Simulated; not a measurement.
# Ca2In4Se8, a composed functional: a self-consistent calculation at fixed positions

Program: an electronic-structure code (development build), plane waves with its own PAW datasets. The cell is a known structure type with other elements put in, then strained and with its atoms displaced. It was generated, and needn't be a real material.

## Input

Lengths are in Å, energies in eV and positions fractional. Keys for the starting density, mixing and convergence are left out.

```yaml
crystal:
  lattice:
    - [0.077813, 5.740094, 5.678488]
    - [5.78756, -0.003682, 5.759983]
    - [5.702538, 5.736567, 0.08134]
  atoms:
    - { symbol: Ca, position: [0.003239, 0.998029, 0.001654] }
    - { symbol: Ca, position: [0.247288, 0.266921, 0.23875] }
    - { symbol: In, position: [0.624333, 0.628352, 0.63026] }
    - { symbol: In, position: [0.121658, 0.626844, 0.628082] }
    - { symbol: In, position: [0.623694, 0.615268, 0.132901] }
    - { symbol: In, position: [0.615089, 0.132785, 0.632307] }
    - { symbol: Se, position: [0.393752, 0.401132, 0.39539] }
    - { symbol: Se, position: [0.430922, 0.857522, 0.852457] }
    - { symbol: Se, position: [0.391579, 0.392932, 0.818196] }
    - { symbol: Se, position: [0.852653, 0.42599, 0.855236] }
    - { symbol: Se, position: [0.813658, 0.391833, 0.405438] }
    - { symbol: Se, position: [0.853504, 0.850421, 0.857484] }
    - { symbol: Se, position: [0.390332, 0.823493, 0.401145] }
    - { symbol: Se, position: [0.837001, 0.863211, 0.429401] }
kpoints:
  mp_grid: { grid: [3, 3, 3], shift: [0.0, 0.5, 0.5] }
magnetization:
  spin_polarized: false
scf:
  occupations: { method: fermi_dirac, width: 0.0239 }
  lower_state_search: "off"
hamiltonian:
  pseudopotentials: { kind: paw }
  xc: { exchange: r2scan, correlation: pbe }
basis:
  ecutwfc: 500
```

## Result

- Free energy: -69924.8794 eV per cell, -4994.6342 eV per atom (its zero depends on the PAW datasets)
- Energy extrapolated to zero smearing: -69924.8794 eV per cell
- Valence electrons: 200
- k-points at the start of the run: 14
- Spin: not polarised

Electrons near each atom are the smooth valence density's integral over a sphere (radii in Å: Ca 1.40, In 1.40, Se 1.40). The spheres may overlap, only waves up to 11 Å⁻¹ are summed, and the values aren't ionic charges.

| Atom | Electrons |
|---|---|
| Ca 1 | 8.41 |
| Ca 2 | 8.40 |
| In 3 | 11.52 |
| In 4 | 11.43 |
| In 5 | 11.44 |
| In 6 | 11.47 |
| Se 7 | 15.25 |
| Se 8 | 15.24 |
| Se 9 | 15.27 |
| Se 10 | 15.22 |
| Se 11 | 15.24 |
| Se 12 | 15.20 |
| Se 13 | 15.18 |
| Se 14 | 15.23 |

Long-wave Fourier components of the smooth valence density, as its integral over the cell times exp(-iG·r), in electrons:

| h k l | d, Å | Re | Im |
|---|---|---|---|
| 0 1 0 | 6.657 | -23.0 | 21.2 |
| 1 1 1 | 6.651 | -20.2 | -21.1 |
| 1 0 0 | 6.530 | -24.2 | 22.5 |
| 0 0 1 | 6.525 | -22.4 | 23.9 |
| 1 0 1 | 5.740 | 2.17 | -1.68 |
| 0 1 1 | 5.704 | 0.15 | -0.55 |
| 1 1 0 | 5.677 | 0.12 | 0.02 |
| 1 2 1 | 4.083 | 19.6 | 2.02 |
| 1 -1 0 | 4.049 | 18.8 | 0.77 |
| 1 1 2 | 4.044 | 19.4 | -2.16 |
| 0 1 -1 | 4.036 | 18.7 | -0.94 |
| 2 1 1 | 4.036 | 19.6 | 4.06 |
| 1 0 -1 | 3.967 | 20.4 | -0.72 |
| 0 2 1 | 3.469 | 12.6 | 8.29 |

This state isn't known to be the ground state.
